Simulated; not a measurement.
# Mn4Sn8, r2SCAN: a self-consistent calculation at fixed positions

Program: an electronic-structure code (development build), plane waves with its own PAW datasets. The cell is disordered. It was generated, and needn't be a real material.

## Input

Lengths are in Å, energies in eV and positions fractional. Keys for the starting density, mixing and convergence are left out.

```yaml
crystal:
  lattice:
    - [6.142423, 1.167546, 1.43818]
    - [-0.00681, 5.831254, 0.745949]
    - [-0.720873, -0.335157, 6.753004]
  atoms:
    - { symbol: Mn, position: [0.187473, 0.74574, 0.256949] }
    - { symbol: Mn, position: [0.895448, 0.483916, 0.420663] }
    - { symbol: Mn, position: [0.91532, 0.151655, 0.147612] }
    - { symbol: Mn, position: [0.306376, 0.905816, 0.879846] }
    - { symbol: Sn, position: [0.69562, 0.042642, 0.852681] }
    - { symbol: Sn, position: [0.293956, 0.347632, 0.008066] }
    - { symbol: Sn, position: [0.692832, 0.93752, 0.46332] }
    - { symbol: Sn, position: [0.882198, 0.616884, 0.021214] }
    - { symbol: Sn, position: [0.065894, 0.048662, 0.566619] }
    - { symbol: Sn, position: [0.202174, 0.576124, 0.647211] }
    - { symbol: Sn, position: [0.61245, 0.518174, 0.761931] }
    - { symbol: Sn, position: [0.519246, 0.379062, 0.325625] }
kpoints:
  mp_grid: { grid: [3, 3, 3], shift: [0.5, 0.0, 0.5] }
magnetization:
  spin_polarized: false
scf:
  occupations: { method: fermi_dirac }
  lower_state_search: "off"
hamiltonian:
  pseudopotentials: { kind: paw }
  xc: r2scan
basis:
  ecutwfc: 500
```

## Result

- Free energy: -63912.6058 eV per cell, -5326.0505 eV per atom (its zero depends on the PAW datasets)
- Energy extrapolated to zero smearing: -63912.3414 eV per cell
- Valence electrons: 172
- k-points at the start of the run: 14
- Spin: not polarised

Electrons near each atom are the smooth valence density's integral over a sphere (radii in Å: Mn 1.40, Sn 1.40). The spheres may overlap, only waves up to 11 Å⁻¹ are summed, and the values aren't ionic charges.

| Atom | Electrons |
|---|---|
| Mn 1 | 14.31 |
| Mn 2 | 14.44 |
| Mn 3 | 14.31 |
| Mn 4 | 14.30 |
| Sn 5 | 12.49 |
| Sn 6 | 12.44 |
| Sn 7 | 12.37 |
| Sn 8 | 12.40 |
| Sn 9 | 12.40 |
| Sn 10 | 12.47 |
| Sn 11 | 12.48 |
| Sn 12 | 12.39 |

Long-wave Fourier components of the smooth valence density, as its integral over the cell times exp(-iG·r), in electrons:

| h k l | d, Å | Re | Im |
|---|---|---|---|
| 0 0 1 | 6.746 | 2.14 | -1.11 |
| 1 0 0 | 6.245 | 13.9 | 1.95 |
| 0 1 0 | 5.742 | -7.51 | 3.36 |
| 1 0 1 | 4.826 | -1.81 | -24.6 |
| 1 1 0 | 4.727 | 17.3 | 7.99 |
| 0 1 1 | 4.497 | -2.86 | 3.51 |
| 1 0 -1 | 4.373 | -9.85 | 8.41 |
| 0 1 -1 | 4.257 | 12.4 | -12.0 |
| 1 1 1 | 4.110 | 1.29 | -7.94 |
| 1 -1 0 | 3.858 | -9.57 | -1.42 |
| 1 1 -1 | 3.669 | -11.0 | 5.78 |
| 1 -1 1 | 3.384 | -3.66 | 1.34 |
| 0 0 2 | 3.373 | 5.03 | 13.5 |
| 1 -1 -1 | 3.315 | 4.68 | -7.37 |

This state isn't known to be the ground state.
